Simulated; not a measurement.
# Ti4Be6Ga6, r2SCAN: a self-consistent calculation at fixed positions

Program: an electronic-structure code (development build), plane waves with its own PAW datasets. The cell is disordered. It was generated, and needn't be a real material.

## Input

Lengths are in Å, energies in eV and positions fractional. Keys for the starting density, mixing and convergence are left out.

```yaml
crystal:
  lattice:
    - [6.898467, -1.441546, -1.756206]
    - [-0.395894, 6.359271, 0.204736]
    - [0.643163, 0.248933, 5.543129]
  atoms:
    - { symbol: Ti, position: [0.166521, 0.177099, 0.641308] }
    - { symbol: Ti, position: [0.671595, 0.547424, 0.653866] }
    - { symbol: Ti, position: [0.082138, 0.029944, 0.137209] }
    - { symbol: Ti, position: [0.485971, 0.08301, 0.454947] }
    - { symbol: Be, position: [0.66241, 0.892817, 0.849507] }
    - { symbol: Be, position: [0.518671, 0.451665, 0.224395] }
    - { symbol: Be, position: [0.361594, 0.911361, 0.99643] }
    - { symbol: Be, position: [0.864962, 0.902804, 0.4756] }
    - { symbol: Be, position: [0.61318, 0.838899, 0.218248] }
    - { symbol: Be, position: [0.545973, 0.235716, 0.960054] }
    - { symbol: Ga, position: [0.063525, 0.727848, 0.801624] }
    - { symbol: Ga, position: [0.858989, 0.241574, 0.817854] }
    - { symbol: Ga, position: [0.992631, 0.633608, 0.367906] }
    - { symbol: Ga, position: [0.338075, 0.649991, 0.38057] }
    - { symbol: Ga, position: [0.228115, 0.455445, 0.999186] }
    - { symbol: Ga, position: [0.841174, 0.243031, 0.326287] }
kpoints:
  mp_grid: { grid: [3, 3, 3], shift: [0.0, 0.0, 0.0] }
magnetization:
  spin_polarized: false
scf:
  occupations: { method: methfessel_paxton, width: 0.1842 }
  lower_state_search: "off"
hamiltonian:
  pseudopotentials: { kind: paw }
  xc: r2scan
basis:
  ecutwfc: 500
```

## Result

- Free energy: -33314.3282 eV per cell, -2082.1455 eV per atom (its zero depends on the PAW datasets)
- Energy extrapolated to zero smearing: -33314.3271 eV per cell
- Valence electrons: 138
- k-points at the start of the run: 14
- Spin: not polarised

Electrons near each atom are the smooth valence density's integral over a sphere (radii in Å: Ti 1.40, Be 1.31, Ga 1.40). The spheres may overlap, only waves up to 11 Å⁻¹ are summed, and the values aren't ionic charges.

| Atom | Electrons |
|---|---|
| Ti 1 | 10.74 |
| Ti 2 | 10.71 |
| Ti 3 | 10.78 |
| Ti 4 | 10.72 |
| Be 5 | 1.74 |
| Be 6 | 1.90 |
| Be 7 | 1.90 |
| Be 8 | 2.08 |
| Be 9 | 1.99 |
| Be 10 | 1.80 |
| Ga 11 | 12.22 |
| Ga 12 | 12.20 |
| Ga 13 | 12.21 |
| Ga 14 | 12.26 |
| Ga 15 | 12.19 |
| Ga 16 | 12.19 |

Long-wave Fourier components of the smooth valence density, as its integral over the cell times exp(-iG·r), in electrons:

| h k l | d, Å | Re | Im |
|---|---|---|---|
| 1 0 0 | 6.948 | 26.1 | -9.82 |
| 0 1 0 | 6.144 | -9.28 | -8.35 |
| 0 0 1 | 5.528 | -14.1 | -0.96 |
| 1 -1 0 | 5.337 | -13.9 | 2.84 |
| 1 0 -1 | 4.619 | 17.8 | -13.0 |
| 0 1 1 | 4.180 | 3.85 | -8.21 |
| 1 -1 -1 | 4.107 | -0.19 | 1.98 |
| 1 1 0 | 4.106 | 13.8 | -0.47 |
| 1 0 1 | 4.083 | 6.53 | -4.72 |
| 0 1 -1 | 4.042 | -4.01 | -0.67 |
| 1 -1 1 | 3.619 | 17.5 | 19.9 |
| 2 0 0 | 3.474 | 1.45 | -1.21 |
| 2 -1 0 | 3.427 | 4.37 | -18.5 |
| 1 1 -1 | 3.381 | 0.16 | 12.6 |

This state isn't known to be the ground state.
